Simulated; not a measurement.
# Ca2Al2F8S4, PBE: a self-consistent calculation at fixed positions

Program: an electronic-structure code (development build), plane waves with its own PAW datasets. The cell is a known structure type with other elements put in, at an estimated volume. It was generated, and needn't be a real material.

## Input

Lengths are in Å, energies in eV and positions fractional. Keys for the starting density, mixing and convergence are left out.

```yaml
crystal:
  lattice:
    - [5.326627, 0.0, 0.0]
    - [-2.519872, 6.897077, 0.0]
    - [-0.637459, -1.777853, 7.283225]
  atoms:
    - { symbol: Ca, position: [0.3562, 0.3876, 0.2225] }
    - { symbol: Ca, position: [0.6438, 0.6124, 0.7775] }
    - { symbol: Al, position: [0.9945, 0.8281, 0.3384] }
    - { symbol: Al, position: [0.0055, 0.1719, 0.6616] }
    - { symbol: F, position: [0.2315, 0.6851, 0.2942] }
    - { symbol: F, position: [0.7685, 0.3149, 0.7058] }
    - { symbol: F, position: [0.1998, 0.0205, 0.208] }
    - { symbol: F, position: [0.8002, 0.9795, 0.792] }
    - { symbol: F, position: [0.7342, 0.6746, 0.1146] }
    - { symbol: F, position: [0.2658, 0.3254, 0.8854] }
    - { symbol: F, position: [0.2343, 0.3701, 0.5394] }
    - { symbol: F, position: [0.7657, 0.6299, 0.4606] }
    - { symbol: S, position: [0.7835, 0.2524, 0.1499] }
    - { symbol: S, position: [0.2165, 0.7476, 0.8501] }
    - { symbol: S, position: [0.2202, 0.9948, 0.5884] }
    - { symbol: S, position: [0.7798, 0.0052, 0.4116] }
kpoints:
  mp_grid: { grid: [4, 3, 3], shift: [0.0, 0.0, 0.0] }
magnetization:
  spin_polarized: false
scf:
  occupations: { method: fermi_dirac }
  lower_state_search: "off"
hamiltonian:
  pseudopotentials: { kind: paw }
  xc: pbe
basis:
  ecutwfc: 420
```

## Result

- Free energy: -14794.0728 eV per cell, -924.6296 eV per atom (its zero depends on the PAW datasets)
- Energy extrapolated to zero smearing: -14793.9331 eV per cell
- Valence electrons: 106
- k-points at the start of the run: 19
- Spin: not polarised

Electrons near each atom are the smooth valence density's integral over a sphere (radii in Å: Ca 1.40, Al 1.40, F 0.96, S 1.32). The spheres may overlap, only waves up to 11 Å⁻¹ are summed, and the values aren't ionic charges.

| Atom | Electrons |
|---|---|
| Ca 1 | 8.33 |
| Ca 2 | 8.33 |
| Al 3 | 3.53 |
| Al 4 | 3.53 |
| F 5 | 6.70 |
| F 6 | 6.70 |
| F 7 | 6.68 |
| F 8 | 6.68 |
| F 9 | 6.71 |
| F 10 | 6.71 |
| F 11 | 6.70 |
| F 12 | 6.70 |
| S 13 | 4.87 |
| S 14 | 4.87 |
| S 15 | 5.40 |
| S 16 | 5.40 |

Long-wave Fourier components of the smooth valence density, as its integral over the cell times exp(-iG·r), in electrons:

| h k l | d, Å | Re | Im |
|---|---|---|---|
| 0 0 1 | 7.283 | -5.10 | 0.00 |
| 0 1 0 | 6.700 | -8.33 | 0.00 |
| 0 1 -1 | 5.643 | -6.60 | 0.00 |
| 1 0 0 | 4.936 | 2.64 | 0.00 |
| 1 -1 0 | 4.933 | 22.9 | 0.00 |
| 1 0 -1 | 4.437 | 8.11 | 0.00 |
| 0 1 1 | 4.435 | 4.60 | 0.00 |
| 1 -1 1 | 4.106 | -4.61 | 0.00 |
| 1 -1 -1 | 4.064 | 8.29 | 0.00 |
| 1 0 1 | 3.807 | -17.2 | 0.00 |
| 0 0 2 | 3.642 | -20.2 | 0.00 |
| 0 1 -2 | 3.575 | 8.17 | 0.00 |
| 1 1 0 | 3.419 | 0.81 | 0.00 |
| 1 1 -1 | 3.418 | -2.58 | 0.00 |

This state isn't known to be the ground state.
